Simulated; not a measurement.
# AuPd2LuB, a composed functional: a self-consistent calculation at fixed positions

Program: an electronic-structure code (development build), plane waves with its own PAW datasets. The cell is a crystal's, with a point defect. It was generated, and needn't be a real material.

## Input

Lengths are in Å, energies in eV and positions fractional. Keys for the starting density, mixing and convergence are left out.

```yaml
crystal:
  lattice:
    - [4.195486, -0.022078, -0.015216]
    - [-0.022078, 4.286698, -0.010679]
    - [-0.015216, -0.010679, 4.215493]
  atoms:
    - { symbol: Au, position: [0.042724, 0.487337, 0.50508] }
    - { symbol: Pd, position: [0.458408, 0.028928, 0.44921] }
    - { symbol: Pd, position: [0.495382, 0.509313, 0.991009] }
    - { symbol: Lu, position: [0.014056, 0.945229, 0.032042] }
    - { symbol: B, position: [0.52305, 0.479704, 0.489921] }
kpoints:
  mp_grid: { grid: [4, 4, 4], shift: [0.5, 0.5, 0.0] }
magnetization:
  spin_polarized: false
scf:
  occupations: { method: fermi_dirac }
  lower_state_search: "off"
hamiltonian:
  pseudopotentials: { kind: paw }
  xc: { exchange: b88, correlation: pbe }
basis:
  ecutwfc: 420
```

## Result

- Free energy: -42096.5029 eV per cell, -8419.3006 eV per atom (its zero depends on the PAW datasets)
- Energy extrapolated to zero smearing: -42096.4562 eV per cell
- Valence electrons: 83
- k-points at the start of the run: 32
- Spin: not polarised

Electrons near each atom are the smooth valence density's integral over a sphere (radii in Å: Au 1.40, Pd 1.40, Lu 1.40, B 1.15). The spheres may overlap, only waves up to 11 Å⁻¹ are summed, and the values aren't ionic charges.

| Atom | Electrons |
|---|---|
| Au 1 | 18.29 |
| Pd 2 | 17.69 |
| Pd 3 | 17.62 |
| Lu 4 | 22.98 |
| B 5 | 3.44 |

Long-wave Fourier components of the smooth valence density, as its integral over the cell times exp(-iG·r), in electrons:

| h k l | d, Å | Re | Im |
|---|---|---|---|
| 0 1 0 | 4.287 | 2.08 | 3.67 |
| 0 0 1 | 4.215 | 3.77 | -7.40 |
| 1 0 0 | 4.195 | 4.10 | -9.49 |
| 1 -1 0 | 3.014 | 6.97 | -7.67 |
| 0 1 -1 | 3.013 | 5.85 | 17.4 |
| 0 1 1 | 2.998 | 6.76 | 1.69 |
| 1 0 -1 | 2.984 | 6.98 | 4.01 |
| 1 1 0 | 2.983 | 6.48 | 5.21 |
| 1 0 1 | 2.963 | 4.70 | 3.76 |
| 1 -1 -1 | 2.454 | 41.9 | -4.53 |
| 1 -1 1 | 2.450 | 36.3 | -4.11 |
| 1 1 -1 | 2.445 | 40.7 | 2.08 |
| 1 1 1 | 2.425 | 41.2 | 2.65 |
| 0 2 0 | 2.143 | 34.4 | 6.06 |

This state isn't known to be the ground state.
